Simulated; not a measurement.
# La2Al2O6, a composed functional: a self-consistent calculation at fixed positions

Program: an electronic-structure code (development build), plane waves with its own PAW datasets. The cell is a known structure type with other elements put in, at an estimated volume. It was generated, and needn't be a real material.

## Input

Lengths are in Å, energies in eV and positions fractional. Keys for the starting density, mixing and convergence are left out.

```yaml
crystal:
  lattice:
    - [1.885432, 3.26566, 0.0]
    - [-1.885432, 3.26566, 0.0]
    - [0.0, 0.0, 10.779753]
  atoms:
    - { symbol: La, position: [0.0, 0.0, 0.0] }
    - { symbol: La, position: [0.0, 0.0, 0.5] }
    - { symbol: Al, position: [0.3333, 0.3334, 0.25] }
    - { symbol: Al, position: [0.6666, 0.6667, 0.75] }
    - { symbol: O, position: [0.0, 0.0, 0.25] }
    - { symbol: O, position: [0.0, 0.0, 0.75] }
    - { symbol: O, position: [0.3333, 0.3334, 0.077] }
    - { symbol: O, position: [0.6666, 0.6667, 0.577] }
    - { symbol: O, position: [0.3333, 0.3334, 0.423] }
    - { symbol: O, position: [0.6667, 0.6667, 0.923] }
kpoints:
  mp_grid: { grid: [6, 6, 2], shift: [0.0, 0.0, 0.0] }
magnetization:
  spin_polarized: false
scf:
  occupations: { method: fermi_dirac }
  lower_state_search: "off"
hamiltonian:
  pseudopotentials: { kind: paw }
  xc: { exchange: r2scan, correlation: pbe }
basis:
  ecutwfc: 500
```

## Result

- Free energy: -17037.0329 eV per cell, -1703.7033 eV per atom (its zero depends on the PAW datasets)
- Energy extrapolated to zero smearing: -17037.0329 eV per cell
- Valence electrons: 64
- k-points at the start of the run: 40
- Spin: not polarised

Electrons near each atom are the smooth valence density's integral over a sphere (radii in Å: La 1.40, Al 1.40, O 0.95). The spheres may overlap, only waves up to 11 Å⁻¹ are summed, and the values aren't ionic charges.

| Atom | Electrons |
|---|---|
| La 1 | 8.44 |
| La 2 | 8.44 |
| Al 3 | 2.64 |
| Al 4 | 2.64 |
| O 5 | 5.68 |
| O 6 | 5.68 |
| O 7 | 5.86 |
| O 8 | 5.86 |
| O 9 | 5.86 |
| O 10 | 5.86 |

Long-wave Fourier components of the smooth valence density, as the integral over the cell of the density times exp(-iG·r), in electrons:

| h k l | d, Å | Re | Im |
|---|---|---|---|
| 0 0 2 | 5.390 | 13.9 | 0.00 |
| 0 1 0 | 3.266 | 8.83 | 0.00 |
| 1 0 0 | 3.266 | 8.83 | 0.00 |
| 1 1 0 | 3.266 | 8.83 | 0.00 |
| 0 1 1 | 3.125 | -8.56 | 0.00 |
| 0 1 -1 | 3.125 | 8.56 | 0.00 |
| 1 0 1 | 3.125 | -8.56 | 0.00 |
| 1 0 -1 | 3.125 | 8.57 | 0.00 |
| 1 1 1 | 3.125 | 8.56 | 0.00 |
| 1 1 -1 | 3.125 | -8.57 | 0.00 |
| 0 1 2 | 2.793 | -6.25 | 0.00 |
| 0 1 -2 | 2.793 | -6.25 | 0.00 |
| 1 0 2 | 2.793 | -6.25 | 0.00 |
| 1 0 -2 | 2.793 | -6.25 | 0.00 |

This state isn't known to be the ground state.
